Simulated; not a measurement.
# N2Si4, PBE: a self-consistent calculation at fixed positions

Program: an electronic-structure code (development build), plane waves with its own PAW datasets. The cell is a known structure type with other elements put in, then strained and with its atoms displaced. It was generated, and needn't be a real material.

## Input

Lengths are in Å, energies in eV and positions fractional. Keys for the starting density, mixing and convergence are left out.

```yaml
crystal:
  lattice:
    - [-0.013765, 3.474666, 0.058059]
    - [3.414378, -0.013765, -0.044102]
    - [1.776648, 1.629949, -5.916334]
  atoms:
    - { symbol: "N", position: [0.011351, 0.001302, 0.00032] }
    - { symbol: "N", position: [0.751802, 0.253595, 0.501114] }
    - { symbol: Si, position: [0.417961, 0.421799, 0.152295] }
    - { symbol: Si, position: [0.138891, 0.651174, 0.677704] }
    - { symbol: Si, position: [0.345851, 0.854411, 0.330757] }
    - { symbol: Si, position: [0.589236, 0.577626, 0.829245] }
kpoints:
  mp_grid: { grid: [5, 6, 3], shift: [0.0, 0.0, 0.5] }
magnetization:
  spin_polarized: false
scf:
  occupations: { method: fermi_dirac }
  lower_state_search: "off"
hamiltonian:
  pseudopotentials: { kind: paw }
  xc: pbe
basis:
  ecutwfc: 420
```

## Result

- Free energy: -3297.1633 eV per cell, -549.5272 eV per atom (its zero depends on the PAW datasets)
- Energy extrapolated to zero smearing: -3297.1092 eV per cell
- Valence electrons: 26
- k-points at the start of the run: 46
- Spin: not polarised

Electrons near each atom are the smooth valence density's integral over a sphere (radii in Å: N 1.02, Si 1.40). The spheres may overlap, only waves up to 11 Å⁻¹ are summed, and the values aren't ionic charges.

| Atom | Electrons |
|---|---|
| N 1 | 4.47 |
| N 2 | 4.44 |
| Si 3 | 4.37 |
| Si 4 | 4.32 |
| Si 5 | 4.18 |
| Si 6 | 4.50 |

Long-wave Fourier components of the smooth valence density, as its integral over the cell times exp(-iG·r), in electrons:

| h k l | d, Å | Re | Im |
|---|---|---|---|
| 0 0 1 | 5.919 | 0.38 | 0.28 |
| 1 0 0 | 3.363 | 1.19 | 1.08 |
| 1 0 1 | 3.303 | 0.87 | -1.33 |
| 0 1 1 | 3.302 | 1.03 | 0.81 |
| 0 1 0 | 3.258 | 1.01 | -1.35 |
| 0 0 2 | 2.960 | 4.47 | -0.10 |
| 1 0 -1 | 2.652 | 3.01 | -3.51 |
| 0 1 2 | 2.615 | 2.87 | -3.07 |
| 1 0 2 | 2.565 | 2.91 | 2.71 |
| 0 1 -1 | 2.550 | 2.97 | 3.20 |
| 1 -1 0 | 2.443 | 0.05 | -0.37 |
| 1 1 1 | 2.426 | 0.07 | -0.06 |
| 1 -1 -1 | 2.293 | 5.77 | -0.10 |
| 1 1 0 | 2.249 | 5.41 | -0.28 |

This state isn't known to be the ground state.
